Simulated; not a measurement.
# Te6B2, LDA with spin-orbit coupling: a self-consistent calculation at fixed positions

Program: an electronic-structure code (development build), plane waves with its own PAW datasets. The cell is a known structure type with other elements put in, at an estimated volume, with no exact symmetry. It was generated, and needn't be a real material.

## Input

Lengths are in Å, energies in eV and positions fractional. Keys for the starting density, mixing and convergence are left out.

```yaml
crystal:
  lattice:
    - [6.76129286, 0.04904318, 0.06393494]
    - [-3.33817455, 5.58037619, 0.01443303]
    - [0.06850628, 0.05741001, 7.18281254]
  atoms:
    - { symbol: Te, position: [0.331451, 0.009017, 0.26426] }
    - { symbol: Te, position: [0.311669, 0.317882, 0.739632] }
    - { symbol: Te, position: [0.965369, 0.306935, 0.295747] }
    - { symbol: Te, position: [0.680715, 0.997067, 0.754313] }
    - { symbol: Te, position: [0.665576, 0.652873, 0.243217] }
    - { symbol: Te, position: [0.987623, 0.672599, 0.762276] }
    - { symbol: B, position: [0.336305, 0.654648, 0.247741] }
    - { symbol: B, position: [0.632923, 0.332642, 0.757797] }
kpoints:
  mp_grid: { grid: [3, 3, 3], shift: [0.5, 0.0, 0.5] }
magnetization:
  noncollinear: true
  spin_orbit: true
scf:
  occupations: { method: fermi_dirac }
hamiltonian:
  pseudopotentials: { kind: paw_fr }
  xc: lda
basis:
  ecutwfc: 420
```

## Result

- Free energy: -41272.0738 eV per cell, -5159.0092 eV per atom (its zero depends on the PAW datasets)
- Energy extrapolated to zero smearing: -41271.9417 eV per cell
- Valence electrons: 102
- k-points at the start of the run: 14
- Spin: spinor wavefunctions, with every site's spin moment under 0.01 μB

Electrons near each atom are the smooth valence density's integral over a sphere (radii in Å: Te 1.40, B 1.15). The spheres may overlap, only waves up to 11 Å⁻¹ are summed, and the values aren't ionic charges.

| Atom | Electrons |
|---|---|
| Te 1 | 13.93 |
| Te 2 | 14.04 |
| Te 3 | 13.90 |
| Te 4 | 13.92 |
| Te 5 | 13.97 |
| Te 6 | 13.95 |
| B 7 | 2.44 |
| B 8 | 2.56 |

Long-wave Fourier components of the smooth valence density, as its integral over the cell times exp(-iG·r), in electrons:

| h k l | d, Å | Re | Im |
|---|---|---|---|
| 0 0 1 | 7.181 | -4.00 | 0.60 |
| 1 0 0 | 5.826 | -0.42 | 3.31 |
| 1 -1 0 | 5.752 | 1.12 | -1.50 |
| 0 1 0 | 5.604 | 0.13 | -2.52 |
| 1 0 1 | 4.580 | -3.65 | 4.62 |
| 1 -1 1 | 4.506 | 2.81 | -0.46 |
| 1 -1 -1 | 4.472 | 0.29 | -4.77 |
| 1 0 -1 | 4.471 | -0.55 | -0.93 |
| 0 1 1 | 4.453 | 1.86 | 5.71 |
| 0 1 -1 | 4.384 | -1.86 | 4.63 |
| 0 0 2 | 3.591 | -65.2 | 7.74 |
| 2 -1 0 | 3.380 | -28.4 | -1.74 |
| 1 1 0 | 3.290 | -24.8 | -2.34 |
| 1 -2 0 | 3.250 | -27.9 | 1.08 |

This state isn't known to be the ground state.
